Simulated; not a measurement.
# Co4P12, r2SCAN: a self-consistent calculation at fixed positions

Program: an electronic-structure code (development build), plane waves with its own PAW datasets. The cell is a known structure type with other elements put in, at an estimated volume. It was generated, and needn't be a real material.

## Input

Lengths are in Å, energies in eV and positions fractional. Keys for the starting density, mixing and convergence are left out.

```yaml
crystal:
  lattice:
    - [-3.908864, 3.908864, 3.908864]
    - [3.908864, -3.908864, 3.908864]
    - [3.908864, 3.908864, -3.908864]
  atoms:
    - { symbol: Co, position: [0.5, 0.5, 0.5] }
    - { symbol: Co, position: [0.0, 0.0, 0.5] }
    - { symbol: Co, position: [0.5, 0.0, 0.0] }
    - { symbol: Co, position: [0.0, 0.5, 0.0] }
    - { symbol: P, position: [0.5, 0.15, 0.35] }
    - { symbol: P, position: [0.8, 0.15, 0.65] }
    - { symbol: P, position: [0.5, 0.85, 0.65] }
    - { symbol: P, position: [0.2, 0.85, 0.35] }
    - { symbol: P, position: [0.35, 0.5, 0.15] }
    - { symbol: P, position: [0.65, 0.8, 0.15] }
    - { symbol: P, position: [0.65, 0.5, 0.85] }
    - { symbol: P, position: [0.35, 0.2, 0.85] }
    - { symbol: P, position: [0.15, 0.35, 0.5] }
    - { symbol: P, position: [0.15, 0.65, 0.8] }
    - { symbol: P, position: [0.85, 0.65, 0.5] }
    - { symbol: P, position: [0.85, 0.35, 0.2] }
kpoints:
  mp_grid: { grid: [3, 3, 3], shift: [0.0, 0.0, 0.0] }
magnetization:
  spin_polarized: false
scf:
  occupations: { method: tetrahedron }
  lower_state_search: "off"
hamiltonian:
  pseudopotentials: { kind: paw }
  xc: r2scan
basis:
  ecutwfc: 500
```

## Result

- Free energy: -29643.9387 eV per cell, -1852.7462 eV per atom (its zero depends on the PAW datasets)
- Valence electrons: 128
- k-points at the start of the run: 4
- Spin: not polarised

Electrons near each atom are the smooth valence density's integral over a sphere (radii in Å: Co 1.39, P 1.39). The spheres may overlap, only waves up to 11 Å⁻¹ are summed, and the values aren't ionic charges.

| Atom | Electrons |
|---|---|
| Co 1 | 17.63 |
| Co 2 | 17.63 |
| Co 3 | 17.63 |
| Co 4 | 17.63 |
| P 5 | 4.78 |
| P 6 | 4.78 |
| P 7 | 4.78 |
| P 8 | 4.78 |
| P 9 | 4.78 |
| P 10 | 4.78 |
| P 11 | 4.78 |
| P 12 | 4.78 |
| P 13 | 4.78 |
| P 14 | 4.78 |
| P 15 | 4.78 |
| P 16 | 4.78 |

Long-wave Fourier components of the smooth valence density, as its integral over the cell times exp(-iG·r), in electrons:

| h k l | d, Å | Re | Im |
|---|---|---|---|
| 0 0 1 | 5.528 | -5.02 | 0.00 |
| 0 1 0 | 5.528 | -5.02 | 0.00 |
| 0 1 -1 | 5.528 | -5.02 | 0.00 |
| 1 0 0 | 5.528 | -5.02 | 0.00 |
| 1 0 -1 | 5.528 | -5.02 | 0.00 |
| 1 -1 0 | 5.528 | -5.02 | 0.00 |
| 1 1 -1 | 3.909 | -52.6 | 0.00 |
| 1 -1 1 | 3.909 | -52.6 | 0.00 |
| 1 -1 -1 | 3.909 | -52.6 | 0.00 |
| 1 1 0 | 3.192 | -2.79 | 0.00 |
| 1 0 1 | 3.192 | -2.79 | 0.00 |
| 0 1 1 | 3.192 | -2.79 | 0.00 |
| 0 1 -2 | 3.192 | -2.79 | 0.00 |
| 0 2 -1 | 3.192 | -2.79 | 0.00 |

This state isn't known to be the ground state.
